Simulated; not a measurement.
# S6La6B2C2, PBEsol: a self-consistent calculation at fixed positions

Program: an electronic-structure code (development build), plane waves with its own PAW datasets. The cell is a known structure type with other elements put in, at an estimated volume, with no exact symmetry. It was generated, and needn't be a real material.

## Input

Lengths are in Å, energies in eV and positions fractional. Keys for the starting density, mixing and convergence are left out.

```yaml
crystal:
  lattice:
    - [7.77837868, 0.06393628, 0.02387887]
    - [0.03025706, 4.01520967, 0.00649599]
    - [-1.98383005, 0.00204415, 10.68153361]
  atoms:
    - { symbol: S, position: [0.653548, 0.683835, 0.616878] }
    - { symbol: S, position: [0.326943, 0.198183, 0.409085] }
    - { symbol: La, position: [0.278255, 0.717795, 0.586662] }
    - { symbol: La, position: [0.698144, 0.212322, 0.398157] }
    - { symbol: S, position: [0.097925, 0.232354, 0.129347] }
    - { symbol: S, position: [0.909979, 0.780865, 0.892794] }
    - { symbol: La, position: [0.597647, 0.294297, 0.781209] }
    - { symbol: La, position: [0.399235, 0.77557, 0.180828] }
    - { symbol: S, position: [0.022926, 0.277427, 0.62585] }
    - { symbol: S, position: [0.947277, 0.811508, 0.368751] }
    - { symbol: La, position: [0.20995, 0.231386, 0.905425] }
    - { symbol: La, position: [0.781367, 0.749003, 0.115835] }
    - { symbol: B, position: [0.538376, 0.246045, 0.026356] }
    - { symbol: B, position: [0.465581, 0.740772, 0.955347] }
    - { symbol: C, position: [0.392927, 0.743467, 0.828371] }
    - { symbol: C, position: [0.597186, 0.272392, 0.182983] }
kpoints:
  mp_grid: { grid: [3, 5, 2], shift: [0.5, 0.5, 0.0] }
magnetization:
  spin_polarized: false
scf:
  occupations: { method: fermi_dirac, width: 0.0101 }
  lower_state_search: "off"
hamiltonian:
  pseudopotentials: { kind: paw }
  xc: pbesol
basis:
  ecutwfc: 420
```

## Result

- Free energy: -43091.6290 eV per cell, -2693.2268 eV per atom (its zero depends on the PAW datasets)
- Energy extrapolated to zero smearing: -43091.6278 eV per cell
- Valence electrons: 116
- k-points at the start of the run: 16
- Spin: not polarised

Electrons near each atom are the smooth valence density's integral over a sphere (radii in Å: S 1.32, La 1.40, B 1.15, C 1.06). The spheres may overlap, only waves up to 11 Å⁻¹ are summed, and the values aren't ionic charges.

| Atom | Electrons |
|---|---|
| S 1 | 5.43 |
| S 2 | 5.29 |
| La 3 | 8.27 |
| La 4 | 8.37 |
| S 5 | 5.29 |
| S 6 | 5.25 |
| La 7 | 8.37 |
| La 8 | 8.35 |
| S 9 | 5.21 |
| S 10 | 5.32 |
| La 11 | 8.31 |
| La 12 | 8.33 |
| B 13 | 2.86 |
| B 14 | 3.41 |
| C 15 | 4.05 |
| C 16 | 3.88 |

Long-wave Fourier components of the smooth valence density, as its integral over the cell times exp(-iG·r), in electrons:

| h k l | d, Å | Re | Im |
|---|---|---|---|
| 0 0 1 | 10.688 | 5.72 | -0.87 |
| 1 0 0 | 7.651 | -12.7 | -0.04 |
| 1 0 -1 | 6.829 | -8.60 | -0.33 |
| 1 0 1 | 5.752 | 4.69 | -1.60 |
| 0 0 2 | 5.344 | 0.21 | -2.61 |
| 1 0 -2 | 4.805 | 7.36 | -6.11 |
| 1 0 2 | 4.053 | 6.20 | -3.16 |
| 0 1 0 | 4.015 | 1.20 | -0.16 |
| 2 0 -1 | 3.826 | -0.75 | -0.39 |
| 2 0 0 | 3.826 | -5.33 | -1.27 |
| 0 1 1 | 3.762 | 1.45 | -4.39 |
| 0 1 -1 | 3.754 | -0.08 | 7.69 |
| 1 1 0 | 3.579 | 1.74 | -1.38 |
| 0 0 3 | 3.562 | -9.14 | -0.26 |

This state isn't known to be the ground state.
